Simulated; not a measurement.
# BTe3Pr2Se2, BLYP: a self-consistent calculation at fixed positions

Program: an electronic-structure code (development build), plane waves with its own PAW datasets. The cell is a crystal's, with a point defect. It was generated, and needn't be a real material.

## Input

Lengths are in Å, energies in eV and positions fractional. Keys for the starting density, mixing and convergence are left out.

```yaml
crystal:
  lattice:
    - [4.15153, -0.016571, -0.000288]
    - [2.124494, -12.614129, 0.188792]
    - [0.000288, 0.064235, -4.098069]
  atoms:
    - { symbol: B, position: [0.482334, 0.861128, 0.785859] }
    - { symbol: Te, position: [0.450233, 0.143554, 0.215626] }
    - { symbol: Te, position: [0.917137, 0.151106, 0.705134] }
    - { symbol: Te, position: [0.054567, 0.851169, 0.272929] }
    - { symbol: Pr, position: [0.2358, 0.614667, 0.683224] }
    - { symbol: Pr, position: [0.844793, 0.353934, 0.268851] }
    - { symbol: Se, position: [0.341411, 0.378637, 0.770026] }
    - { symbol: Se, position: [0.649138, 0.607996, 0.2533] }
kpoints:
  mp_grid: { grid: [5, 2, 5], shift: [0.5, 0.5, 0.5] }
magnetization:
  spin_polarized: false
scf:
  occupations: { method: fermi_dirac }
  lower_state_search: "off"
hamiltonian:
  pseudopotentials: { kind: paw }
  xc: blyp
basis:
  ecutwfc: 420
```

## Result

- Free energy: -46018.4562 eV per cell, -5752.3070 eV per atom (its zero depends on the PAW datasets)
- Energy extrapolated to zero smearing: -46017.9674 eV per cell
- Valence electrons: 109
- k-points at the start of the run: 25
- Spin: not polarised

Electrons near each atom are the smooth valence density's integral over a sphere (radii in Å: B 1.15, Te 1.40, Pr 1.40, Se 1.40). The spheres may overlap, only waves up to 11 Å⁻¹ are summed, and the values aren't ionic charges.

| Atom | Electrons |
|---|---|
| B 1 | 2.05 |
| Te 2 | 14.20 |
| Te 3 | 14.22 |
| Te 4 | 13.98 |
| Pr 5 | 10.55 |
| Pr 6 | 10.47 |
| Se 7 | 15.22 |
| Se 8 | 15.31 |

Long-wave Fourier components of the smooth valence density, as its integral over the cell times exp(-iG·r), in electrons:

| h k l | d, Å | Re | Im |
|---|---|---|---|
| 0 1 0 | 12.601 | -10.5 | -12.6 |
| 0 2 0 | 6.301 | -9.82 | -10.8 |
| 0 3 0 | 4.200 | -8.48 | 2.04 |
| 1 1 0 | 4.101 | 13.9 | 5.28 |
| 0 0 1 | 4.097 | -4.91 | -10.8 |
| 1 0 0 | 4.091 | -1.33 | -3.69 |
| 0 1 -1 | 3.932 | -13.0 | 3.02 |
| 0 1 1 | 3.861 | 14.8 | -8.89 |
| 1 2 0 | 3.733 | 6.36 | 12.5 |
| 1 -1 0 | 3.710 | 10.8 | -4.37 |
| 0 2 -1 | 3.484 | 3.60 | 0.63 |
| 0 2 1 | 3.387 | -2.40 | 5.62 |
| 1 3 0 | 3.217 | -18.1 | 2.09 |
| 1 -2 0 | 3.192 | -18.3 | -12.3 |

This state isn't known to be the ground state.
